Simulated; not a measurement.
# Rh3Pa, a composed functional: a self-consistent calculation at fixed positions

Program: an electronic-structure code (development build), plane waves with its own PAW datasets. The cell is a known structure type with other elements put in, then strained and with its atoms displaced. It was generated, and needn't be a real material.

## Input

Lengths are in Å, energies in eV and positions fractional. Keys for the starting density, mixing and convergence are left out.

```yaml
crystal:
  lattice:
    - [4.057085, -0.000115, 0.037061]
    - [-0.000115, 4.159081, 0.009127]
    - [0.037061, 0.009127, 4.088306]
  atoms:
    - { symbol: Rh, position: [0.951049, 0.528503, 0.460226] }
    - { symbol: Rh, position: [0.558683, 0.066318, 0.534632] }
    - { symbol: Rh, position: [0.482947, 0.498632, 0.017951] }
    - { symbol: Pa, position: [0.011815, 0.955264, 0.968595] }
kpoints:
  mp_grid: { grid: [3, 3, 3], shift: [0, 0, 0] }
magnetization:
  spin_polarized: false
scf:
  occupations: { method: fermi_dirac, width: 0.0252 }
hamiltonian:
  pseudopotentials: { kind: paw }
  xc:
    exchange: pbe
    correlation: pbe
    exx: { coeff: 0.382, omega: 0.137 }
basis:
  ecutwfc: 420
```

## Result

The hybrid ran on the mesh above. Its free energy and density were then corrected to a 5×4×5 mesh, by adding the change that a PBE run showed between the two meshes.

- Free energy: -32869.8479 eV per cell, -8217.4620 eV per atom (its zero depends on the PAW datasets)
- Valence electrons: 64
- k-points at the start of the run: 14
- Spin: not polarised

Electrons near each atom are the smooth valence density's integral over a sphere (radii in Å: Rh 1.40, Pa 1.40). The spheres may overlap, only waves up to 11 Å⁻¹ are summed, and the values aren't ionic charges.

| Atom | Electrons |
|---|---|
| Rh 1 | 16.55 |
| Rh 2 | 16.56 |
| Rh 3 | 16.47 |
| Pa 4 | 9.76 |

Long-wave Fourier components of the smooth valence density, as its integral over the cell times exp(-iG·r), in electrons:

| h k l | d, Å | Re | Im |
|---|---|---|---|
| 0 1 0 | 4.159 | -7.24 | -1.01 |
| 0 0 1 | 4.088 | -5.56 | -0.46 |
| 1 0 0 | 4.057 | -5.72 | 6.78 |
| 0 1 1 | 2.922 | -4.62 | 10.1 |
| 0 1 -1 | 2.909 | -6.95 | -3.24 |
| 1 0 1 | 2.906 | -6.42 | -10.8 |
| 1 -1 0 | 2.904 | -5.31 | -5.81 |
| 1 1 0 | 2.904 | -3.22 | 8.25 |
| 1 0 -1 | 2.854 | -6.18 | -5.47 |
| 1 1 1 | 2.385 | 23.4 | -2.97 |
| 1 -1 1 | 2.379 | 25.6 | 3.71 |
| 1 -1 -1 | 2.357 | 26.6 | 4.58 |
| 1 1 -1 | 2.349 | 26.0 | -3.61 |
| 0 2 0 | 2.079 | 19.9 | -6.75 |

This state isn't known to be the ground state.
